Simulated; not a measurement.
# In2ZnTe4, PBE with spin-orbit coupling: a self-consistent calculation at fixed positions

Program: an electronic-structure code (development build), plane waves with its own PAW datasets. The cell is strained, with displaced atoms. It was generated, and needn't be a real material.

## Input

Lengths are in Å, energies in eV and positions fractional. Keys for the starting density, mixing and convergence are left out.

```yaml
crystal:
  lattice:
    - [0.037545, 6.066947, -0.012914]
    - [6.068099, 0.037545, -0.041076]
    - [3.093885, 3.065156, -6.013423]
  atoms:
    - { symbol: In, position: [0.514178, 0.492022, 0.998704] }
    - { symbol: In, position: [0.755383, 0.253563, 0.496601] }
    - { symbol: Zn, position: [0.009978, 0.998936, 0.002036] }
    - { symbol: Te, position: [0.357931, 0.372419, 0.766726] }
    - { symbol: Te, position: [0.632142, 0.11747, 0.24581] }
    - { symbol: Te, position: [0.861717, 0.886103, 0.749623] }
    - { symbol: Te, position: [0.113414, 0.615011, 0.255629] }
kpoints:
  mp_grid: { grid: [4, 4, 3], shift: [0.5, 0.0, 0.0] }
magnetization:
  noncollinear: true
  spin_orbit: true
scf:
  occupations: { method: fermi_dirac }
hamiltonian:
  pseudopotentials: { kind: paw_fr }
  xc: pbe
basis:
  ecutwfc: 420
```

## Result

- Free energy: -42449.8614 eV per cell, -6064.2659 eV per atom (its zero depends on the PAW datasets)
- Energy extrapolated to zero smearing: -42449.8613 eV per cell
- Valence electrons: 102
- k-points at the start of the run: 24
- Spin: spinor wavefunctions, with every site's spin moment under 0.01 μB

Electrons near each atom are the smooth valence density's integral over a sphere (radii in Å: In 1.40, Zn 1.40, Te 1.40). The spheres may overlap, only waves up to 11 Å⁻¹ are summed, and the values aren't ionic charges.

| Atom | Electrons |
|---|---|
| In 1 | 11.74 |
| In 2 | 11.79 |
| Zn 3 | 11.37 |
| Te 4 | 14.28 |
| Te 5 | 14.30 |
| Te 6 | 14.33 |
| Te 7 | 14.32 |

Long-wave Fourier components of the smooth valence density, as its integral over the cell times exp(-iG·r), in electrons:

| h k l | d, Å | Re | Im |
|---|---|---|---|
| 0 0 1 | 5.986 | 12.0 | -0.34 |
| 0 1 1 | 5.442 | 0.14 | 9.28 |
| 1 0 1 | 5.420 | -0.46 | -11.8 |
| 1 0 0 | 5.402 | 1.60 | 11.7 |
| 0 1 0 | 5.383 | 0.32 | -12.0 |
| 1 1 1 | 4.317 | 9.59 | 0.49 |
| 1 -1 0 | 4.264 | 9.37 | 1.99 |
| 1 1 2 | 3.522 | 26.8 | -43.8 |
| 1 -1 -1 | 3.484 | 28.8 | -44.0 |
| 1 1 0 | 3.481 | 23.1 | 41.0 |
| 1 -1 1 | 3.462 | 25.3 | 40.4 |
| 0 1 2 | 3.355 | 0.93 | -10.7 |
| 1 0 2 | 3.340 | 2.03 | 6.54 |
| 1 0 -1 | 3.328 | -1.86 | -7.49 |

This state isn't known to be the ground state.
